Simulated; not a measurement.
# Ir8Lu7Si8, r2SCAN: a self-consistent calculation at fixed positions

Program: an electronic-structure code (development build), plane waves with its own PAW datasets. The cell is a crystal's, with a point defect. It was generated, and needn't be a real material.

## Input

Lengths are in Å, energies in eV and positions fractional. Keys for the starting density, mixing and convergence are left out.

```yaml
crystal:
  lattice:
    - [6.734621, 0.083065, -0.109349]
    - [0.103306, 8.379526, 0.063081]
    - [-0.122293, 0.056726, 7.328364]
  atoms:
    - { symbol: Ir, position: [0.347654, 0.138606, 0.42821] }
    - { symbol: Ir, position: [0.34943, 0.623259, 0.410842] }
    - { symbol: Ir, position: [0.174368, 0.384844, 0.925631] }
    - { symbol: Ir, position: [0.146665, 0.868562, 0.946337] }
    - { symbol: Ir, position: [0.846724, 0.10782, 0.061957] }
    - { symbol: Ir, position: [0.852454, 0.64728, 0.06061] }
    - { symbol: Ir, position: [0.642311, 0.371409, 0.560534] }
    - { symbol: Ir, position: [0.672315, 0.851691, 0.570279] }
    - { symbol: Lu, position: [0.00504, 0.115117, 0.703381] }
    - { symbol: Lu, position: [0.518554, 0.361728, 0.198425] }
    - { symbol: Lu, position: [0.497346, 0.867457, 0.171164] }
    - { symbol: Lu, position: [0.497974, 0.134682, 0.831908] }
    - { symbol: Lu, position: [0.497156, 0.601561, 0.804446] }
    - { symbol: Lu, position: [0.976276, 0.377053, 0.336884] }
    - { symbol: Lu, position: [0.983564, 0.871868, 0.296281] }
    - { symbol: Si, position: [0.216011, 0.132243, 0.10804] }
    - { symbol: Si, position: [0.190373, 0.610593, 0.106541] }
    - { symbol: Si, position: [0.287871, 0.38243, 0.593194] }
    - { symbol: Si, position: [0.326593, 0.876681, 0.594868] }
    - { symbol: Si, position: [0.673212, 0.118699, 0.34419] }
    - { symbol: Si, position: [0.708743, 0.633339, 0.403042] }
    - { symbol: Si, position: [0.761072, 0.362635, 0.889125] }
    - { symbol: Si, position: [0.786198, 0.859672, 0.896491] }
kpoints:
  mp_grid: { grid: [3, 2, 3], shift: [0.5, 0.5, 0.0] }
magnetization:
  spin_polarized: false
scf:
  occupations: { method: fermi_dirac, width: 0.0676 }
  lower_state_search: "off"
hamiltonian:
  pseudopotentials: { kind: paw }
  xc: r2scan
basis:
  ecutwfc: 500
```

## Result

- Free energy: -203928.2574 eV per cell, -8866.4460 eV per atom (its zero depends on the PAW datasets)
- Energy extrapolated to zero smearing: -203928.1824 eV per cell
- Valence electrons: 343
- k-points at the start of the run: 9
- Spin: not polarised

Electrons near each atom are the smooth valence density's integral over a sphere (radii in Å: Ir 1.40, Lu 1.40, Si 1.40). The spheres may overlap, only waves up to 11 Å⁻¹ are summed, and the values aren't ionic charges.

| Atom | Electrons |
|---|---|
| Ir 1 | 16.31 |
| Ir 2 | 16.21 |
| Ir 3 | 16.09 |
| Ir 4 | 16.15 |
| Ir 5 | 16.32 |
| Ir 6 | 16.36 |
| Ir 7 | 16.25 |
| Ir 8 | 16.27 |
| Lu 9 | 22.92 |
| Lu 10 | 23.18 |
| Lu 11 | 23.03 |
| Lu 12 | 23.03 |
| Lu 13 | 23.01 |
| Lu 14 | 22.94 |
| Lu 15 | 23.08 |
| Si 16 | 3.72 |
| Si 17 | 4.07 |
| Si 18 | 3.84 |
| Si 19 | 3.58 |
| Si 20 | 3.92 |
| Si 21 | 3.92 |
| Si 22 | 3.58 |
| Si 23 | 4.17 |

Long-wave Fourier components of the smooth valence density, as its integral over the cell times exp(-iG·r), in electrons:

| h k l | d, Å | Re | Im |
|---|---|---|---|
| 0 1 0 | 8.377 | 13.2 | -15.0 |
| 0 0 1 | 7.325 | 14.2 | -23.2 |
| 1 0 0 | 6.730 | -25.1 | 6.33 |
| 0 1 1 | 5.558 | 23.8 | 19.0 |
| 0 1 -1 | 5.471 | -9.95 | 0.72 |
| 1 1 0 | 5.312 | 19.2 | -2.20 |
| 1 -1 0 | 5.184 | 25.1 | 6.09 |
| 1 0 -1 | 5.040 | -1.71 | 13.5 |
| 1 0 1 | 4.876 | 8.47 | -19.3 |
| 1 1 -1 | 4.334 | -15.8 | 2.55 |
| 1 -1 -1 | 4.304 | 10.0 | -27.8 |
| 1 1 1 | 4.268 | 11.2 | 25.8 |
| 0 2 0 | 4.188 | -6.53 | 21.2 |
| 1 -1 1 | 4.162 | -22.0 | 13.9 |

This state isn't known to be the ground state.
